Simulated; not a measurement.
# Rh4Li4, r2SCAN: a self-consistent calculation at fixed positions

Program: an electronic-structure code (development build), plane waves with its own PAW datasets. The cell is disordered. It was generated, and needn't be a real material.

## Input

Lengths are in Å, energies in eV and positions fractional. Keys for the starting density, mixing and convergence are left out.

```yaml
crystal:
  lattice:
    - [5.442872, 0.257188, 0.64308]
    - [-0.060117, 5.091481, -0.853313]
    - [-0.15699, -0.316444, 4.531305]
  atoms:
    - { symbol: Rh, position: [0.13664, 0.16573, 0.909007] }
    - { symbol: Rh, position: [0.679304, 0.32218, 0.065317] }
    - { symbol: Rh, position: [0.901131, 0.798781, 0.114061] }
    - { symbol: Rh, position: [0.672848, 0.874193, 0.655275] }
    - { symbol: Li, position: [0.281244, 0.5847, 0.248535] }
    - { symbol: Li, position: [0.416821, 0.482325, 0.707588] }
    - { symbol: Li, position: [0.316509, 0.066708, 0.364914] }
    - { symbol: Li, position: [0.885744, 0.328416, 0.542637] }
kpoints:
  mp_grid: { grid: [4, 4, 4], shift: [0.0, 0.5, 0.5] }
magnetization:
  spin_polarized: false
scf:
  occupations: { method: fermi_dirac }
  lower_state_search: "off"
hamiltonian:
  pseudopotentials: { kind: paw }
  xc: r2scan
basis:
  ecutwfc: 500
```

## Result

- Free energy: -26479.5411 eV per cell, -3309.9426 eV per atom (its zero depends on the PAW datasets)
- Energy extrapolated to zero smearing: -26479.4115 eV per cell
- Valence electrons: 80
- k-points at the start of the run: 32
- Spin: not polarised

Electrons near each atom are the smooth valence density's integral over a sphere (radii in Å: Rh 1.40, Li 1.40). The spheres may overlap, only waves up to 11 Å⁻¹ are summed, and the values aren't ionic charges.

| Atom | Electrons |
|---|---|
| Rh 1 | 16.14 |
| Rh 2 | 16.14 |
| Rh 3 | 16.07 |
| Rh 4 | 16.06 |
| Li 5 | 2.91 |
| Li 6 | 2.93 |
| Li 7 | 2.90 |
| Li 8 | 2.95 |

Long-wave Fourier components of the smooth valence density, as its integral over the cell times exp(-iG·r), in electrons:

| h k l | d, Å | Re | Im |
|---|---|---|---|
| 1 0 0 | 5.466 | 6.60 | 19.4 |
| 0 1 0 | 5.018 | 11.9 | -3.63 |
| 0 0 1 | 4.404 | 22.3 | 3.10 |
| 0 1 -1 | 3.779 | -4.64 | -21.6 |
| 1 1 0 | 3.762 | -5.41 | 2.84 |
| 1 -1 0 | 3.634 | 17.3 | -1.65 |
| 1 0 1 | 3.582 | 14.4 | -3.40 |
| 1 0 -1 | 3.295 | 9.21 | 6.42 |
| 1 -1 1 | 3.179 | -9.39 | -9.45 |
| 1 1 -1 | 3.043 | 0.74 | 10.8 |
| 0 1 1 | 2.981 | 1.05 | -3.83 |
| 2 0 0 | 2.733 | -11.7 | -11.1 |
| 1 1 1 | 2.708 | 17.9 | -10.3 |
| 1 -1 -1 | 2.535 | 22.3 | -19.9 |

This state isn't known to be the ground state.
